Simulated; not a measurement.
# Ba2Zn2C2F2, a composed functional: a self-consistent calculation at fixed positions

Program: an electronic-structure code (development build), plane waves with its own PAW datasets. The cell is a known structure type with other elements put in, then strained and with its atoms displaced. It was generated, and needn't be a real material.

## Input

Lengths are in Å, energies in eV and positions fractional. Keys for the starting density, mixing and convergence are left out.

```yaml
crystal:
  lattice:
    - [3.892344, 0.022603, -0.013674]
    - [0.022603, 3.927567, 0.00925]
    - [-0.031115, 0.021049, 8.972722]
  atoms:
    - { symbol: Ba, position: [0.216241, 0.229139, 0.313443] }
    - { symbol: Ba, position: [0.804807, 0.749815, 0.676262] }
    - { symbol: Zn, position: [0.213172, 0.842157, 0.993262] }
    - { symbol: Zn, position: [0.676021, 0.264117, 0.986032] }
    - { symbol: C, position: [0.768845, 0.752033, 0.174496] }
    - { symbol: C, position: [0.191503, 0.186225, 0.84657] }
    - { symbol: F, position: [0.219922, 0.789933, 0.516254] }
    - { symbol: F, position: [0.7603, 0.264442, 0.511139] }
kpoints:
  mp_grid: { grid: [5, 5, 2], shift: [0.0, 0.5, 0.0] }
magnetization:
  spin_polarized: false
scf:
  occupations: { method: gaussian, width: 0.0458 }
  lower_state_search: "off"
hamiltonian:
  pseudopotentials: { kind: paw }
  xc:
    exchange: { pbe: { weight: 1.0, kappa: 0.634, mu: 0.2735 } }
    correlation: lda
basis:
  ecutwfc: 420
```

## Result

- Free energy: -21017.0064 eV per cell, -2627.1258 eV per atom (its zero depends on the PAW datasets)
- Energy extrapolated to zero smearing: -21017.0031 eV per cell
- Valence electrons: 66
- k-points at the start of the run: 26
- Spin: not polarised

Electrons near each atom are the smooth valence density's integral over a sphere (radii in Å: Ba 1.40, Zn 1.40, C 1.06, F 0.96). The spheres may overlap, only waves up to 11 Å⁻¹ are summed, and the values aren't ionic charges.

| Atom | Electrons |
|---|---|
| Ba 1 | 7.44 |
| Ba 2 | 7.57 |
| Zn 3 | 11.58 |
| Zn 4 | 11.25 |
| C 5 | 3.33 |
| C 6 | 3.56 |
| F 7 | 6.81 |
| F 8 | 6.78 |

Long-wave Fourier components of the smooth valence density, as its integral over the cell times exp(-iG·r), in electrons:

| h k l | d, Å | Re | Im |
|---|---|---|---|
| 0 0 1 | 8.973 | 5.80 | 2.19 |
| 0 0 2 | 4.486 | 21.6 | 0.27 |
| 0 1 0 | 3.927 | 7.23 | -1.43 |
| 1 0 0 | 3.892 | 3.71 | -0.64 |
| 0 1 1 | 3.604 | 0.35 | -1.18 |
| 0 1 -1 | 3.591 | 7.05 | -2.33 |
| 1 0 -1 | 3.580 | -0.36 | -2.26 |
| 1 0 1 | 3.562 | -7.26 | -0.39 |
| 0 0 3 | 2.991 | 7.60 | 7.64 |
| 0 1 2 | 2.962 | 14.3 | -0.54 |
| 1 0 -2 | 2.950 | -10.0 | -0.24 |
| 0 1 -2 | 2.948 | -6.14 | -2.98 |
| 1 0 2 | 2.930 | 5.72 | -1.35 |
| 1 1 0 | 2.781 | 16.3 | -2.19 |

This state isn't known to be the ground state.
